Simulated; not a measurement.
# Li4H4Rh, r2SCAN: a self-consistent calculation at fixed positions

Program: an electronic-structure code (development build), plane waves with its own PAW datasets. The cell is strained, with displaced atoms. It was generated, and needn't be a real material.

## Input

Lengths are in Å, energies in eV and positions fractional. Keys for the starting density, mixing and convergence are left out.

```yaml
crystal:
  lattice:
    - [-0.028887, 0.046096, 4.055081]
    - [3.112494, -3.09263, 1.969768]
    - [3.208734, 3.159983, -2.014281]
  atoms:
    - { symbol: Li, position: [0.214035, 0.166504, 0.61194], spin: 0.0 }
    - { symbol: Li, position: [0.403681, 0.400535, 0.182954], spin: 0.0 }
    - { symbol: Li, position: [0.776208, 0.820751, 0.396739], spin: 0.0 }
    - { symbol: Li, position: [0.604892, 0.596178, 0.804291], spin: 0.0 }
    - { symbol: H, position: [0.279998, 0.787152, 0.349747], spin: 0.0 }
    - { symbol: H, position: [0.061698, 0.651237, 0.775017], spin: 0.0 }
    - { symbol: H, position: [0.706326, 0.228557, 0.635212], spin: 0.0 }
    - { symbol: H, position: [0.946531, 0.357528, 0.234381], spin: 0.0 }
    - { symbol: Rh, position: [0.009044, 0.00221, 0.990725], spin: 1.0 }
kpoints:
  mp_grid: { grid: [5, 4, 4], shift: [0.5, 0.0, 0.0] }
magnetization:
  spin_polarized: true
scf:
  occupations: { method: fermi_dirac }
hamiltonian:
  pseudopotentials: { kind: paw }
  xc: r2scan
basis:
  ecutwfc: 500
```

## Result

- Free energy: -7303.1773 eV per cell, -811.4641 eV per atom (its zero depends on the PAW datasets)
- Energy extrapolated to zero smearing: -7303.1547 eV per cell
- Valence electrons: 33
- k-points at the start of the run: 42
- Spin: collinear, with every site's spin moment under 0.01 μB

Electrons near each atom are the smooth valence density's integral over a sphere (radii in Å: Li 1.40, H 0.66, Rh 1.40). The spheres may overlap, only waves up to 11 Å⁻¹ are summed, and the values aren't ionic charges.

| Atom | Electrons |
|---|---|
| Li 1 | 2.89 |
| Li 2 | 2.86 |
| Li 3 | 2.87 |
| Li 4 | 2.89 |
| H 5 | 0.67 |
| H 6 | 0.67 |
| H 7 | 0.67 |
| H 8 | 0.65 |
| Rh 9 | 16.27 |

Long-wave Fourier components of the smooth valence density, as its integral over the cell times exp(-iG·r), in electrons:

| h k l | d, Å | Re | Im |
|---|---|---|---|
| 0 0 1 | 4.509 | 11.1 | 0.92 |
| 0 1 0 | 4.413 | 11.4 | -0.13 |
| 1 0 0 | 3.445 | 10.5 | -0.62 |
| 1 0 -1 | 3.435 | 10.7 | -1.62 |
| 1 1 0 | 3.390 | 10.8 | -1.07 |
| 1 1 -1 | 3.374 | 10.4 | -1.27 |
| 0 1 1 | 3.160 | 8.44 | 0.44 |
| 0 1 -1 | 3.148 | 8.32 | -0.95 |
| 1 0 1 | 2.343 | 6.76 | -0.10 |
| 1 0 -2 | 2.334 | 12.4 | -1.48 |
| 1 -1 0 | 2.330 | 12.4 | -0.60 |
| 1 -1 -1 | 2.329 | 6.17 | -0.98 |
| 1 1 1 | 2.328 | 12.5 | 0.18 |
| 1 1 -2 | 2.312 | 6.38 | -0.97 |

This state isn't known to be the ground state.
